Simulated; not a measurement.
# Zn2GaCuS4Se, a composed functional: a self-consistent calculation at fixed positions

Program: an electronic-structure code (development build), plane waves with its own PAW datasets. The cell is a crystal's, with a point defect. It was generated, and needn't be a real material.

## Input

Lengths are in Å, energies in eV and positions fractional. Keys for the starting density, mixing and convergence are left out.

```yaml
crystal:
  lattice:
    - [0.004356, 5.655322, -0.020912]
    - [5.669964, 0.004356, 0.011052]
    - [2.82625, 2.850482, -5.634592]
  atoms:
    - { symbol: Zn, position: [0.757953, 0.252456, 0.500463] }
    - { symbol: Zn, position: [0.255318, 0.752835, 0.496688] }
    - { symbol: Ga, position: [0.997222, 0.011004, 0.995936] }
    - { symbol: Cu, position: [0.493241, 0.495699, 0.994892] }
    - { symbol: S, position: [0.626136, 0.634591, 0.252044] }
    - { symbol: S, position: [0.372395, 0.879905, 0.746644] }
    - { symbol: S, position: [0.124601, 0.121637, 0.253964] }
    - { symbol: S, position: [0.885002, 0.361511, 0.74375] }
    - { symbol: Se, position: [0.011838, 0.503139, 0.063115] }
kpoints:
  mp_grid: { grid: [4, 4, 3], shift: [0.5, 0.5, 0.0] }
magnetization:
  spin_polarized: false
scf:
  occupations: { method: fermi_dirac }
  lower_state_search: "off"
hamiltonian:
  pseudopotentials: { kind: paw }
  xc:
    exchange: { pbe: { weight: 1.0, kappa: 1.055, mu: 0.1066 } }
    correlation: pbe
basis:
  ecutwfc: 420
```

## Result

- Free energy: -25766.5821 eV per cell, -2862.9536 eV per atom (its zero depends on the PAW datasets)
- Energy extrapolated to zero smearing: -25766.5299 eV per cell
- Valence electrons: 96
- k-points at the start of the run: 24
- Spin: not polarised

Electrons near each atom are the smooth valence density's integral over a sphere (radii in Å: Zn 1.40, Ga 1.40, Cu 1.40, S 1.32, Se 1.40). The spheres may overlap, only waves up to 11 Å⁻¹ are summed, and the values aren't ionic charges.

| Atom | Electrons |
|---|---|
| Zn 1 | 11.31 |
| Zn 2 | 11.19 |
| Ga 3 | 11.97 |
| Cu 4 | 18.33 |
| S 5 | 5.40 |
| S 6 | 5.36 |
| S 7 | 5.44 |
| S 8 | 5.33 |
| Se 9 | 15.40 |

Long-wave Fourier components of the smooth valence density, as its integral over the cell times exp(-iG·r), in electrons:

| h k l | d, Å | Re | Im |
|---|---|---|---|
| 0 0 1 | 5.630 | 20.1 | -4.82 |
| 0 1 0 | 5.072 | -19.1 | -1.05 |
| 1 0 1 | 5.069 | 5.94 | -6.78 |
| 0 1 1 | 5.056 | -17.6 | 4.28 |
| 1 0 0 | 5.039 | 8.05 | -1.79 |
| 1 1 1 | 4.007 | -3.80 | 8.80 |
| 1 -1 0 | 4.001 | -5.49 | 2.82 |
| 1 -1 1 | 3.273 | 31.5 | -5.33 |
| 1 1 2 | 3.268 | 34.6 | 21.9 |
| 1 1 0 | 3.261 | 30.4 | -11.2 |
| 1 -1 -1 | 3.249 | 31.3 | 7.54 |
| 1 0 2 | 3.138 | 2.04 | -9.37 |
| 0 1 -1 | 3.135 | -16.7 | -4.89 |
| 0 1 2 | 3.124 | -14.0 | 6.67 |

This state isn't known to be the ground state.
